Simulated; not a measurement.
# Cs4Se8Co2B2, a composed functional: a self-consistent calculation at fixed positions

Program: an electronic-structure code (development build), plane waves with its own PAW datasets. The cell is a known structure type with other elements put in, then strained and with its atoms displaced. It was generated, and needn't be a real material.

## Input

Lengths are in Å, energies in eV and positions fractional. Keys for the starting density, mixing and convergence are left out.

```yaml
crystal:
  lattice:
    - [6.445573, 0.004639, 0.008444]
    - [3.217835, -6.867499, 0.001206]
    - [-0.011825, -0.003958, -9.022252]
  atoms:
    - { symbol: Cs, position: [0.074905, 0.852411, 0.765362] }
    - { symbol: Cs, position: [0.926432, 0.148115, 0.274171] }
    - { symbol: Cs, position: [0.594459, 0.810531, 0.41512] }
    - { symbol: Cs, position: [0.412322, 0.185534, 0.922335] }
    - { symbol: Se, position: [0.650504, 0.708552, 0.790823] }
    - { symbol: Se, position: [0.353216, 0.295551, 0.287609] }
    - { symbol: Co, position: [0.797505, 0.411132, 0.697325] }
    - { symbol: Co, position: [0.20018, 0.590282, 0.19553] }
    - { symbol: B, position: [0.70207, 0.601242, 0.979351] }
    - { symbol: B, position: [0.312969, 0.392904, 0.484477] }
    - { symbol: Se, position: [0.430954, 0.683626, 0.078759] }
    - { symbol: Se, position: [0.558764, 0.328731, 0.583757] }
    - { symbol: Se, position: [0.879029, 0.684988, 0.08351] }
    - { symbol: Se, position: [0.115099, 0.32303, 0.588137] }
    - { symbol: Se, position: [0.821327, 0.347388, 0.941374] }
    - { symbol: Se, position: [0.178792, 0.651752, 0.443169] }
kpoints:
  mp_grid: { grid: [3, 3, 2], shift: [0.0, 0.0, 0.0] }
magnetization:
  spin_polarized: false
scf:
  occupations: { method: fermi_dirac }
  lower_state_search: "off"
hamiltonian:
  pseudopotentials: { kind: paw }
  xc: { exchange: { slater: 0.15, b88: 0.85 }, correlation: pbe }
basis:
  ecutwfc: 420
```

## Result

- Free energy: -76853.0692 eV per cell, -4803.3168 eV per atom (its zero depends on the PAW datasets)
- Energy extrapolated to zero smearing: -76852.9216 eV per cell
- Valence electrons: 204
- k-points at the start of the run: 10
- Spin: not polarised

Electrons near each atom are the smooth valence density's integral over a sphere (radii in Å: Cs 1.40, Se 1.40, Co 1.39, B 1.15). The spheres may overlap, only waves up to 11 Å⁻¹ are summed, and the values aren't ionic charges.

| Atom | Electrons |
|---|---|
| Cs 1 | 6.73 |
| Cs 2 | 6.72 |
| Cs 3 | 6.70 |
| Cs 4 | 6.69 |
| Se 5 | 15.48 |
| Se 6 | 15.46 |
| Co 7 | 17.44 |
| Co 8 | 17.37 |
| B 9 | 4.25 |
| B 10 | 4.29 |
| Se 11 | 15.50 |
| Se 12 | 15.69 |
| Se 13 | 15.59 |
| Se 14 | 15.56 |
| Se 15 | 15.58 |
| Se 16 | 15.51 |

Long-wave Fourier components of the smooth valence density, as its integral over the cell times exp(-iG·r), in electrons:

| h k l | d, Å | Re | Im |
|---|---|---|---|
| 0 0 1 | 9.022 | 0.62 | 0.78 |
| 0 1 0 | 6.870 | -67.5 | 0.97 |
| 1 0 0 | 5.839 | -1.49 | 0.05 |
| 1 1 0 | 5.832 | -1.03 | 0.59 |
| 0 1 1 | 5.468 | 19.4 | 27.5 |
| 0 1 -1 | 5.463 | -17.1 | 29.5 |
| 1 0 -1 | 4.908 | 44.9 | 23.2 |
| 1 1 -1 | 4.902 | -46.5 | -22.3 |
| 1 0 1 | 4.896 | -45.5 | 23.7 |
| 1 1 1 | 4.894 | 44.9 | -22.4 |
| 0 0 2 | 4.511 | -0.74 | -21.6 |
| 0 1 2 | 3.772 | -3.18 | 25.3 |
| 0 1 -2 | 3.769 | -3.04 | -22.6 |
| 1 -1 0 | 3.736 | -7.66 | 0.01 |

This state isn't known to be the ground state.
